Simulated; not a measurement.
# SnCl2, PBE: a self-consistent calculation at fixed positions

Program: an electronic-structure code (development build), plane waves with its own PAW datasets. The cell is a known structure type with other elements put in, at an estimated volume. It was generated, and needn't be a real material.

## Input

Lengths are in Å, energies in eV and positions fractional. Keys for the starting density, mixing and convergence are left out.

```yaml
crystal:
  lattice:
    - [0.0, 3.512006, 0.0]
    - [3.644027, -1.756003, 0.0]
    - [-0.124015, 1.756003, -6.193835]
  atoms:
    - { symbol: Sn, position: [0.0, 0.0, 0.0] }
    - { symbol: Cl, position: [0.72883, 0.21879, 0.76113] }
    - { symbol: Cl, position: [0.27117, 0.78121, 0.23887] }
kpoints:
  mp_grid: { grid: [6, 5, 3], shift: [0.5, 0.5, 0.5] }
magnetization:
  spin_polarized: false
scf:
  occupations: { method: fermi_dirac, width: 0.0687 }
  lower_state_search: "off"
hamiltonian:
  pseudopotentials: { kind: paw }
  xc: pbe
basis:
  ecutwfc: 420
```

## Result

- Free energy: -8183.9767 eV per cell, -2727.9922 eV per atom (its zero depends on the PAW datasets)
- Energy extrapolated to zero smearing: -8183.9767 eV per cell
- Valence electrons: 28
- k-points at the start of the run: 45
- Spin: not polarised

Electrons near each atom are the smooth valence density's integral over a sphere (radii in Å: Sn 1.40, Cl 1.28). The spheres may overlap, only waves up to 11 Å⁻¹ are summed, and the values aren't ionic charges.

| Atom | Electrons |
|---|---|
| Sn 1 | 12.38 |
| Cl 2 | 6.34 |
| Cl 3 | 6.34 |

Long-wave Fourier components of the smooth valence density, as the integral over the cell of the density times exp(-iG·r), in electrons:

| h k l | d, Å | Re | Im |
|---|---|---|---|
| 0 0 1 | 6.194 | 12.7 | 0.00 |
| 0 1 0 | 3.643 | 11.1 | 0.00 |
| 0 1 -1 | 3.168 | 1.21 | 0.00 |
| 0 1 1 | 3.113 | 15.8 | 0.00 |
| 0 0 2 | 3.097 | 1.13 | 0.00 |
| 1 0 0 | 3.072 | 7.26 | 0.00 |
| 1 -1 1 | 3.072 | 7.26 | 0.00 |
| 1 0 1 | 3.059 | 1.04 | 0.00 |
| 1 -1 0 | 3.059 | 1.04 | 0.00 |
| 1 0 -1 | 2.522 | 12.1 | 0.00 |
| 1 -1 2 | 2.522 | 12.1 | 0.00 |
| 1 0 2 | 2.501 | 6.75 | 0.00 |
| 1 -1 -1 | 2.501 | 6.75 | 0.00 |
| 0 1 -2 | 2.383 | 4.86 | 0.00 |

This state isn't known to be the ground state.
